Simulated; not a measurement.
# PdH3La, r2SCAN with spin-orbit coupling: a self-consistent calculation at fixed positions

Program: an electronic-structure code (development build), plane waves with its own PAW datasets. The cell is a known structure type with other elements put in, at an estimated volume. It was generated, and needn't be a real material.

## Input

Lengths are in Å, energies in eV and positions fractional. Keys for the starting density, mixing and convergence are left out.

```yaml
crystal:
  lattice:
    - [3.759021, 0.0, 0.0]
    - [0.0, 3.759021, 0.0]
    - [0.0, 0.0, 3.759021]
  atoms:
    - { symbol: Pd, position: [0.0, 0.0, 0.0] }
    - { symbol: H, position: [0.5, 0.0, 0.0] }
    - { symbol: H, position: [0.0, 0.5, 0.0] }
    - { symbol: H, position: [0.0, 0.0, 0.5] }
    - { symbol: La, position: [0.5, 0.5, 0.5] }
kpoints:
  mp_grid: { grid: [5, 5, 5], shift: [0.0, 0.0, 0.0] }
magnetization:
  noncollinear: true
  spin_orbit: true
scf:
  occupations: { method: fermi_dirac }
hamiltonian:
  pseudopotentials: { kind: paw_fr }
  xc: r2scan
basis:
  ecutwfc: 500
```

## Result

- Free energy: -13279.6977 eV per cell, -2655.9395 eV per atom (its zero depends on the PAW datasets)
- Energy extrapolated to zero smearing: -13279.6728 eV per cell
- Valence electrons: 32
- k-points at the start of the run: 10
- Spin: spinor wavefunctions, with every site's spin moment under 0.01 μB

Electrons near each atom are the smooth valence density's integral over a sphere (radii in Å: Pd 1.40, H 0.66, La 1.40). The spheres may overlap, only waves up to 11 Å⁻¹ are summed, and the values aren't ionic charges.

| Atom | Electrons |
|---|---|
| Pd 1 | 17.67 |
| H 2 | 0.67 |
| H 3 | 0.67 |
| H 4 | 0.67 |
| La 5 | 8.24 |

Long-wave Fourier components of the smooth valence density, as its integral over the cell times exp(-iG·r), in electrons:

| h k l | d, Å | Re | Im |
|---|---|---|---|
| 0 0 1 | 3.759 | 8.86 | 0.00 |
| 0 1 0 | 3.759 | 8.86 | 0.00 |
| 1 0 0 | 3.759 | 8.86 | 0.00 |
| 0 1 1 | 2.658 | 13.0 | 0.00 |
| 0 1 -1 | 2.658 | 13.0 | 0.00 |
| 1 0 1 | 2.658 | 13.0 | 0.00 |
| 1 0 -1 | 2.658 | 13.0 | 0.00 |
| 1 1 0 | 2.658 | 13.0 | 0.00 |
| 1 -1 0 | 2.658 | 13.0 | 0.00 |
| 1 1 1 | 2.170 | 4.89 | 0.00 |
| 1 1 -1 | 2.170 | 4.89 | 0.00 |
| 1 -1 1 | 2.170 | 4.89 | 0.00 |
| 1 -1 -1 | 2.170 | 4.89 | 0.00 |
| 0 0 2 | 1.879 | 8.91 | 0.00 |

This state isn't known to be the ground state.
